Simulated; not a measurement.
# F6SnFe, PBE +U: a self-consistent calculation at fixed positions

Program: an electronic-structure code (development build), plane waves with its own PAW datasets. The cell is a crystal's, with a point defect. It was generated, and needn't be a real material.

## Input

Lengths are in Å, energies in eV and positions fractional. Keys for the starting density, mixing and convergence are left out.

```yaml
crystal:
  lattice:
    - [5.329178, 0.033626, -0.000222]
    - [-2.635468, 4.557348, 0.141248]
    - [-2.655079, 1.65287, 4.817571]
  atoms:
    - { symbol: F, position: [0.40337, 0.979657, 0.239467] }
    - { symbol: F, position: [0.016886, 0.191675, 0.250588] }
    - { symbol: F, position: [0.809134, 0.588306, 0.240099] }
    - { symbol: F, position: [0.580834, 0.021624, 0.75669] }
    - { symbol: Sn, position: [0.982121, 0.80604, 0.746827] }
    - { symbol: F, position: [0.194388, 0.426539, 0.75536] }
    - { symbol: Fe, position: [0.501206, 0.488032, 0.505932] }
    - { symbol: F, position: [0.998822, 0.999557, 0.990842] }
kpoints:
  mp_grid: { grid: [4, 4, 4], shift: [0.0, 0.0, 0.5] }
magnetization:
  spin_polarized: true
scf:
  occupations: { method: methfessel_paxton, width: 0.0267 }
hamiltonian:
  pseudopotentials: { kind: paw }
  xc: pbe
  hubbard:
    projectors: all-electron-ortho-atomic
    sites: [{ species: Fe, l: d, u_eff: 2.03 }]
basis:
  ecutwfc: 420
```

## Result

- Free energy: -15343.8703 eV per cell, -1917.9838 eV per atom (its zero depends on the PAW datasets)
- Energy extrapolated to zero smearing: -15343.8703 eV per cell
- Valence electrons: 72
- k-points at the start of the run: 32
- Spin: collinear
- Total spin moment of the cell: about -2.0 μB

Electrons near each atom are the smooth valence density's integral over a sphere (radii in Å: F 0.96, Sn 1.40, Fe 1.40). The spheres may overlap, only waves up to 11 Å⁻¹ are summed, and the values aren't ionic charges. The spin moments are the program's own, from other spheres that don't overlap.

| Atom | Electrons | Spin moment, μB |
|---|---|---|
| F 1 | 6.48 | 0.38 |
| F 2 | 6.57 | 0.01 |
| F 3 | 6.50 | 0.37 |
| F 4 | 6.56 | 0.12 |
| Sn 5 | 11.92 | -0.01 |
| F 6 | 6.55 | 0.22 |
| Fe 7 | 14.69 | -3.46 |
| F 8 | 6.50 | 0.62 |

Eigenvalues of the Hubbard occupation matrices (spin up; spin down):

- Fe 7 3d: 0.02 0.03 0.09 0.16 0.97; 0.97 0.99 0.99 0.99 1.00

Long-wave Fourier components of the smooth valence density, as its integral over the cell times exp(-iG·r), in electrons:

| h k l | d, Å | Re | Im |
|---|---|---|---|
| 0 0 1 | 4.764 | -6.16 | 5.05 |
| 1 0 0 | 4.443 | 3.25 | 0.21 |
| 1 -1 -1 | 4.400 | -4.78 | -0.77 |
| 0 1 0 | 4.276 | 0.23 | 3.09 |
| 0 1 1 | 3.960 | 11.3 | 1.43 |
| 1 0 -1 | 3.832 | 14.5 | -2.76 |
| 1 -1 0 | 3.801 | 16.1 | -4.60 |
| 1 0 1 | 2.871 | 18.2 | 1.81 |
| 1 -1 -2 | 2.860 | 20.1 | 1.90 |
| 0 1 -1 | 2.734 | 21.2 | 0.40 |
| 2 -1 -1 | 2.664 | -0.42 | -2.86 |
| 1 1 0 | 2.658 | 2.72 | 2.93 |
| 1 -2 -1 | 2.630 | 0.58 | -0.22 |
| 0 1 2 | 2.493 | -9.56 | -1.59 |

This state isn't known to be the ground state.
